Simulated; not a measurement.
# Ge2Zr2Se2, PBE: a self-consistent calculation at fixed positions

Program: an electronic-structure code (development build), plane waves with its own PAW datasets. The cell is a known structure type with other elements put in, at an estimated volume. It was generated, and needn't be a real material.

## Input

Lengths are in Å, energies in eV and positions fractional. Keys for the starting density, mixing and convergence are left out.

```yaml
crystal:
  lattice:
    - [3.66613, 0.0, 0.0]
    - [0.0, 3.66613, 0.0]
    - [0.0, 0.0, 8.124387]
  atoms:
    - { symbol: Ge, position: [0.0, 0.0, 0.0] }
    - { symbol: Ge, position: [0.5, 0.5, 0.0] }
    - { symbol: Zr, position: [0.0, 0.5, 0.277] }
    - { symbol: Zr, position: [0.5, 0.0, 0.723] }
    - { symbol: Se, position: [0.0, 0.5, 0.622] }
    - { symbol: Se, position: [0.5, 0.0, 0.378] }
kpoints:
  mp_grid: { grid: [5, 5, 3], shift: [0.0, 0.0, 0.5] }
magnetization:
  spin_polarized: false
scf:
  occupations: { method: fermi_dirac, width: 0.0255 }
  lower_state_search: "off"
hamiltonian:
  pseudopotentials: { kind: paw }
  xc: pbe
basis:
  ecutwfc: 420
```

## Result

- Free energy: -27901.6999 eV per cell, -4650.2833 eV per atom (its zero depends on the PAW datasets)
- Energy extrapolated to zero smearing: -27901.6970 eV per cell
- Valence electrons: 84
- k-points at the start of the run: 12
- Spin: not polarised

Electrons near each atom are the smooth valence density's integral over a sphere (radii in Å: Ge 1.40, Zr 1.40, Se 1.40). The spheres may overlap, only waves up to 11 Å⁻¹ are summed, and the values aren't ionic charges.

| Atom | Electrons |
|---|---|
| Ge 1 | 13.22 |
| Ge 2 | 13.22 |
| Zr 3 | 10.09 |
| Zr 4 | 10.09 |
| Se 5 | 15.28 |
| Se 6 | 15.28 |

Long-wave Fourier components of the smooth valence density, as its integral over the cell times exp(-iG·r), in electrons:

| h k l | d, Å | Re | Im |
|---|---|---|---|
| 0 0 1 | 8.124 | 1.06 | 0.00 |
| 0 0 2 | 4.062 | 8.48 | 0.00 |
| 0 1 1 | 3.342 | 0.00 | -3.03 |
| 0 1 -1 | 3.342 | 0.00 | 3.03 |
| 1 0 1 | 3.342 | 0.00 | 3.03 |
| 1 0 -1 | 3.342 | 0.00 | -3.03 |
| 0 1 2 | 2.722 | 0.00 | 17.0 |
| 0 1 -2 | 2.722 | 0.00 | -17.0 |
| 1 0 2 | 2.722 | 0.00 | -17.0 |
| 1 0 -2 | 2.722 | 0.00 | 17.0 |
| 0 0 3 | 2.708 | 36.5 | 0.00 |
| 1 1 0 | 2.592 | -11.7 | 0.00 |
| 1 -1 0 | 2.592 | -11.7 | 0.00 |
| 1 1 1 | 2.470 | 32.3 | 0.00 |

This state isn't known to be the ground state.
